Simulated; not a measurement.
# AgZn3, PBE: a self-consistent calculation at fixed positions

Program: an electronic-structure code (development build), plane waves with its own PAW datasets. The cell is a known structure type with other elements put in, at an estimated volume. It was generated, and needn't be a real material.

## Input

Lengths are in Å, energies in eV and positions fractional. Keys for the starting density, mixing and convergence are left out.

```yaml
crystal:
  lattice:
    - [3.510683, 2.026896, 1.427282]
    - [-3.510683, 2.026896, 1.427282]
    - [0.0, -4.053784, 1.427282]
  atoms:
    - { symbol: Ag, position: [0.0, 0.0, 0.0] }
    - { symbol: Zn, position: [0.5085, 0.0069, 0.5085] }
    - { symbol: Zn, position: [0.5085, 0.5085, 0.0069] }
    - { symbol: Zn, position: [0.0069, 0.5085, 0.5085] }
kpoints:
  mp_grid: { grid: [5, 5, 5], shift: [0.5, 0.5, 0.5] }
magnetization:
  spin_polarized: false
scf:
  occupations: { method: gaussian, width: 0.021 }
  lower_state_search: "off"
hamiltonian:
  pseudopotentials: { kind: paw }
  xc: pbe
basis:
  ecutwfc: 420
```

## Result

- Free energy: -17546.0304 eV per cell, -4386.5076 eV per atom (its zero depends on the PAW datasets)
- Energy extrapolated to zero smearing: -17546.0296 eV per cell
- Valence electrons: 55
- k-points at the start of the run: 19
- Spin: not polarised

Electrons near each atom are the smooth valence density's integral over a sphere (radii in Å: Ag 1.40, Zn 1.40). The spheres may overlap, only waves up to 11 Å⁻¹ are summed, and the values aren't ionic charges.

| Atom | Electrons |
|---|---|
| Ag 1 | 18.33 |
| Zn 2 | 11.52 |
| Zn 3 | 11.52 |
| Zn 4 | 11.52 |

Long-wave Fourier components of the smooth valence density, as its integral over the cell times exp(-iG·r), in electrons:

| h k l | d, Å | Re | Im |
|---|---|---|---|
| 1 0 -1 | 3.511 | 4.83 | 0.00 |
| 1 -1 0 | 3.511 | 4.83 | 0.00 |
| 0 1 -1 | 3.511 | 4.83 | 0.00 |
| 0 1 0 | 3.501 | 4.84 | 0.58 |
| 1 0 0 | 3.501 | 4.84 | 0.58 |
| 0 0 1 | 3.501 | 4.84 | 0.58 |
| 1 1 -1 | 2.479 | 33.0 | -1.12 |
| 1 -1 1 | 2.479 | 33.0 | -1.12 |
| 1 -1 -1 | 2.479 | 33.0 | 1.12 |
| 1 1 -2 | 2.027 | 2.04 | -0.26 |
| 1 -2 1 | 2.027 | 2.04 | -0.26 |
| 2 -1 -1 | 2.027 | 2.04 | 0.26 |
| 2 0 -1 | 2.025 | 2.03 | 0.15 |
| 0 2 -1 | 2.025 | 2.03 | 0.15 |

This state isn't known to be the ground state.
